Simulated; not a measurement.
# InSiTe3, a composed functional: a self-consistent calculation at fixed positions

Program: an electronic-structure code (development build), plane waves with its own PAW datasets. The cell is strained, with displaced atoms. It was generated, and needn't be a real material.

## Input

Lengths are in Å, energies in eV and positions fractional. Keys for the starting density, mixing and convergence are left out.

```yaml
crystal:
  lattice:
    - [3.541108, 6.131932, 0.001989]
    - [-3.479786, 6.096527, 0.025674]
    - [-0.023883, 0.016105, 7.127157]
  atoms:
    - { symbol: In, position: [0.292711, 0.342682, 0.536046] }
    - { symbol: Si, position: [0.979082, 0.994856, 0.358449] }
    - { symbol: Te, position: [0.018048, 0.636421, 0.229504] }
    - { symbol: Te, position: [0.381746, 0.941518, 0.235502] }
    - { symbol: Te, position: [0.647376, 0.355803, 0.212259] }
kpoints:
  mp_grid: { grid: [3, 3, 3], shift: [0.0, 0.5, 0.5] }
magnetization:
  spin_polarized: false
scf:
  occupations: { method: fermi_dirac }
  lower_state_search: "off"
hamiltonian:
  pseudopotentials: { kind: paw }
  xc: { exchange: slater, correlation: pbe }
basis:
  ecutwfc: 420
```

## Result

- Free energy: -26294.3598 eV per cell, -5258.8720 eV per atom (its zero depends on the PAW datasets)
- Energy extrapolated to zero smearing: -26294.2651 eV per cell
- Valence electrons: 65
- k-points at the start of the run: 14
- Spin: not polarised

Electrons near each atom are the smooth valence density's integral over a sphere (radii in Å: In 1.40, Si 1.40, Te 1.40). The spheres may overlap, only waves up to 11 Å⁻¹ are summed, and the values aren't ionic charges.

| Atom | Electrons |
|---|---|
| In 1 | 11.27 |
| Si 2 | 2.91 |
| Te 3 | 13.99 |
| Te 4 | 13.88 |
| Te 5 | 13.91 |

Long-wave Fourier components of the smooth valence density, as the integral over the cell of the density times exp(-iG·r), in electrons:

| h k l | d, Å | Re | Im |
|---|---|---|---|
| 0 0 1 | 7.127 | -6.64 | -42.2 |
| 1 0 0 | 6.115 | -4.91 | -10.2 |
| 1 1 0 | 6.114 | -4.63 | 7.49 |
| 0 1 0 | 6.062 | -7.85 | -4.61 |
| 1 1 1 | 4.651 | 4.09 | -10.1 |
| 1 0 -1 | 4.649 | -1.95 | 8.77 |
| 0 1 1 | 4.636 | 8.41 | 8.35 |
| 1 0 1 | 4.633 | 2.55 | 12.3 |
| 1 1 -1 | 4.630 | 9.12 | -4.45 |
| 0 1 -1 | 4.599 | -3.91 | 6.27 |
| 0 0 2 | 3.563 | -22.9 | -11.6 |
| 2 1 0 | 3.541 | -5.03 | 32.4 |
| 1 -1 0 | 3.510 | -10.8 | -18.5 |
| 1 2 0 | 3.510 | -0.51 | -27.5 |

This state isn't known to be the ground state.
